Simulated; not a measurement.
# Ca4H4I4, PBE: a self-consistent calculation at fixed positions

Program: an electronic-structure code (development build), plane waves with its own PAW datasets. The cell is disordered. It was generated, and needn't be a real material.

## Input

Lengths are in Å, energies in eV and positions fractional. Keys for the starting density, mixing and convergence are left out.

```yaml
crystal:
  lattice:
    - [7.086493, -0.445241, -0.332455]
    - [-0.59308, 6.605982, 1.033381]
    - [-0.199739, 1.174227, 6.604897]
  atoms:
    - { symbol: Ca, position: [0.717779, 0.378089, 0.115935] }
    - { symbol: Ca, position: [0.913772, 0.653816, 0.612283] }
    - { symbol: Ca, position: [0.582053, 0.992441, 0.630496] }
    - { symbol: Ca, position: [0.042508, 0.134557, 0.830248] }
    - { symbol: H, position: [0.811083, 0.777194, 0.908121] }
    - { symbol: H, position: [0.07343, 0.354795, 0.089417] }
    - { symbol: H, position: [0.029256, 0.322782, 0.34442] }
    - { symbol: H, position: [0.41014, 0.061797, 0.060721] }
    - { symbol: I, position: [0.633892, 0.825423, 0.18899] }
    - { symbol: I, position: [0.242896, 0.695105, 0.005029] }
    - { symbol: I, position: [0.32532, 0.486173, 0.476738] }
    - { symbol: I, position: [0.198984, 0.061742, 0.320927] }
kpoints:
  mp_grid: { grid: [3, 3, 3], shift: [0.5, 0.5, 0.0] }
magnetization:
  spin_polarized: false
scf:
  occupations: { method: fermi_dirac }
  lower_state_search: "off"
hamiltonian:
  pseudopotentials: { kind: paw }
  xc: pbe
basis:
  ecutwfc: 420
```

## Result

- Free energy: -37383.0596 eV per cell, -3115.2550 eV per atom (its zero depends on the PAW datasets)
- Energy extrapolated to zero smearing: -37382.9940 eV per cell
- Valence electrons: 112
- k-points at the start of the run: 14
- Spin: not polarised

Electrons near each atom are the smooth valence density's integral over a sphere (radii in Å: Ca 1.40, H 0.66, I 1.40). The spheres may overlap, only waves up to 11 Å⁻¹ are summed, and the values aren't ionic charges.

| Atom | Electrons |
|---|---|
| Ca 1 | 8.31 |
| Ca 2 | 8.34 |
| Ca 3 | 8.30 |
| Ca 4 | 8.34 |
| H 5 | 0.60 |
| H 6 | 0.55 |
| H 7 | 0.54 |
| H 8 | 0.56 |
| I 9 | 15.14 |
| I 10 | 15.13 |
| I 11 | 15.12 |
| I 12 | 15.12 |

Long-wave Fourier components of the smooth valence density, as its integral over the cell times exp(-iG·r), in electrons:

| h k l | d, Å | Re | Im |
|---|---|---|---|
| 1 0 0 | 7.015 | -3.70 | -17.4 |
| 0 0 1 | 6.340 | -0.53 | -17.6 |
| 0 1 0 | 6.286 | 3.83 | 14.5 |
| 0 1 1 | 5.404 | 5.60 | 5.67 |
| 1 -1 0 | 5.036 | 3.34 | 13.2 |
| 1 0 -1 | 4.795 | 7.16 | -4.56 |
| 1 -1 -1 | 4.630 | -16.4 | 10.2 |
| 1 0 1 | 4.617 | -0.71 | 17.9 |
| 1 1 0 | 4.393 | -3.13 | -4.38 |
| 1 1 1 | 4.001 | 0.60 | -10.0 |
| 0 1 -1 | 3.888 | 0.50 | 12.4 |
| 2 0 0 | 3.508 | -21.9 | -14.6 |
| 1 -1 1 | 3.493 | -14.9 | -6.41 |
| 1 1 -1 | 3.316 | 26.6 | -12.6 |

This state isn't known to be the ground state.
